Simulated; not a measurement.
# Hg8I4O4, a composed functional: a self-consistent calculation at fixed positions

Program: an electronic-structure code (development build), plane waves with its own PAW datasets. The cell is strained, with displaced atoms. It was generated, and needn't be a real material.

## Input

Lengths are in Å, energies in eV and positions fractional. Keys for the starting density, mixing and convergence are left out.

```yaml
crystal:
  lattice:
    - [0.020195, 6.876403, 0.033968]
    - [8.838777, -3.41274, -0.109023]
    - [1.424469, -0.028037, -6.601513]
  atoms:
    - { symbol: Hg, position: [0.768363, 0.817538, 0.788374] }
    - { symbol: Hg, position: [0.871094, 0.158691, 0.747311] }
    - { symbol: Hg, position: [0.245068, 0.159413, 0.218201] }
    - { symbol: Hg, position: [0.085394, 0.889737, 0.261328] }
    - { symbol: Hg, position: [0.313437, 0.488376, 0.784526] }
    - { symbol: Hg, position: [0.833124, 0.480754, 0.749163] }
    - { symbol: Hg, position: [0.625416, 0.508902, 0.165607] }
    - { symbol: Hg, position: [0.102848, 0.466848, 0.305376] }
    - { symbol: I, position: [0.503166, 0.244934, 0.634196] }
    - { symbol: I, position: [0.213065, 0.781855, 0.880143] }
    - { symbol: I, position: [0.56395, 0.768901, 0.353245] }
    - { symbol: I, position: [0.788945, 0.232964, 0.187897] }
    - { symbol: O, position: [0.678156, 0.595446, 0.824209] }
    - { symbol: O, position: [0.071461, 0.408894, 0.670961] }
    - { symbol: O, position: [0.323564, 0.378876, 0.159472] }
    - { symbol: O, position: [0.914511, 0.598876, 0.389056] }
kpoints:
  mp_grid: { grid: [3, 2, 3], shift: [0.5, 0.0, 0.0] }
magnetization:
  spin_polarized: false
scf:
  occupations: { method: fermi_dirac }
  lower_state_search: "off"
hamiltonian:
  pseudopotentials: { kind: paw }
  xc: { exchange: { b88: 0.49, rpw86: 0.51 }, correlation: vwn5 }
basis:
  ecutwfc: 420
```

## Result

- Free energy: -144518.4360 eV per cell, -9032.4022 eV per atom (its zero depends on the PAW datasets)
- Energy extrapolated to zero smearing: -144518.4309 eV per cell
- Valence electrons: 252
- k-points at the start of the run: 10
- Spin: not polarised

Electrons near each atom are the smooth valence density's integral over a sphere (radii in Å: Hg 1.40, I 1.40, O 0.95). The spheres may overlap, only waves up to 11 Å⁻¹ are summed, and the values aren't ionic charges.

| Atom | Electrons |
|---|---|
| Hg 1 | 18.69 |
| Hg 2 | 18.53 |
| Hg 3 | 18.97 |
| Hg 4 | 18.64 |
| Hg 5 | 18.91 |
| Hg 6 | 18.90 |
| Hg 7 | 18.65 |
| Hg 8 | 18.54 |
| I 9 | 15.18 |
| I 10 | 15.11 |
| I 11 | 15.11 |
| I 12 | 15.17 |
| O 13 | 5.81 |
| O 14 | 5.83 |
| O 15 | 5.77 |
| O 16 | 5.49 |

Long-wave Fourier components of the smooth valence density, as the integral over the cell of the density times exp(-iG·r), in electrons:

| h k l | d, Å | Re | Im |
|---|---|---|---|
| 0 1 0 | 8.630 | -43.1 | -9.60 |
| 0 0 1 | 6.586 | 8.99 | 0.20 |
| 1 0 0 | 6.405 | 17.1 | 11.2 |
| 1 -1 0 | 6.371 | 13.6 | -3.00 |
| 0 1 1 | 5.903 | -6.49 | -5.75 |
| 1 -1 -1 | 4.802 | 27.4 | 6.27 |
| 1 0 1 | 4.769 | -30.1 | -4.26 |
| 0 1 -1 | 4.753 | 3.79 | 16.3 |
| 1 0 -1 | 4.433 | 28.6 | -0.92 |
| 1 1 0 | 4.430 | 6.28 | -6.01 |
| 1 -2 0 | 4.396 | 3.70 | -22.8 |
| 1 -1 1 | 4.385 | -7.82 | -17.5 |
| 0 2 0 | 4.315 | -3.86 | 13.9 |
| 0 2 1 | 4.042 | 4.72 | -3.04 |

This state isn't known to be the ground state.
